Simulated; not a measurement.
# NdAgGa3, a composed functional: a self-consistent calculation at fixed positions

Program: an electronic-structure code (development build), plane waves with its own PAW datasets. The cell is a known structure type with other elements put in, then strained and with its atoms displaced. It was generated, and needn't be a real material.

## Input

Lengths are in Å, energies in eV and positions fractional. Keys for the starting density, mixing and convergence are left out.

```yaml
crystal:
  lattice:
    - [0.002627, 4.353133, 0.014017]
    - [4.307363, 0.002627, 0.030618]
    - [2.11705, 2.160508, -5.292353]
  atoms:
    - { symbol: Nd, position: [0.101411, 0.096947, 0.768591] }
    - { symbol: Ag, position: [0.433559, 0.512225, 0.995535] }
    - { symbol: Ga, position: [0.837136, 0.352768, 0.253551] }
    - { symbol: Ga, position: [0.369155, 0.839693, 0.22773] }
    - { symbol: Ga, position: [0.755019, 0.725849, 0.523187] }
kpoints:
  mp_grid: { grid: [5, 5, 4], shift: [0.5, 0.0, 0.0] }
magnetization:
  spin_polarized: false
scf:
  occupations: { method: fermi_dirac }
  lower_state_search: "off"
hamiltonian:
  pseudopotentials: { kind: paw }
  xc:
    exchange: { pbe: { weight: 1.0, kappa: 0.656, mu: 0.1914 } }
    correlation: pbe
basis:
  ecutwfc: 420
```

## Result

- Free energy: -26167.7535 eV per cell, -5233.5507 eV per atom (its zero depends on the PAW datasets)
- Energy extrapolated to zero smearing: -26167.4204 eV per cell
- Valence electrons: 72
- k-points at the start of the run: 51
- Spin: not polarised

Electrons near each atom are the smooth valence density's integral over a sphere (radii in Å: Nd 1.40, Ag 1.40, Ga 1.40). The spheres may overlap, only waves up to 11 Å⁻¹ are summed, and the values aren't ionic charges.

| Atom | Electrons |
|---|---|
| Nd 1 | 11.47 |
| Ag 2 | 18.44 |
| Ga 3 | 12.15 |
| Ga 4 | 12.23 |
| Ga 5 | 12.19 |

Long-wave Fourier components of the smooth valence density, as its integral over the cell times exp(-iG·r), in electrons:

| h k l | d, Å | Re | Im |
|---|---|---|---|
| 0 0 1 | 5.314 | 7.82 | -9.93 |
| 1 0 0 | 4.037 | -7.93 | 0.39 |
| 1 0 1 | 4.019 | -9.08 | -9.99 |
| 0 1 0 | 4.012 | -9.96 | 6.92 |
| 0 1 1 | 3.972 | -7.70 | -0.98 |
| 1 1 1 | 3.063 | 10.5 | -1.05 |
| 1 -1 0 | 3.060 | 8.68 | 5.00 |
| 1 0 -1 | 2.756 | -14.8 | -20.5 |
| 0 1 -1 | 2.755 | -11.5 | -11.6 |
| 1 0 2 | 2.739 | -12.3 | 7.79 |
| 0 1 2 | 2.717 | -11.2 | 11.4 |
| 1 1 0 | 2.671 | 9.44 | -18.5 |
| 1 -1 1 | 2.658 | 2.41 | 30.8 |
| 0 0 2 | 2.657 | -2.37 | -2.48 |

This state isn't known to be the ground state.
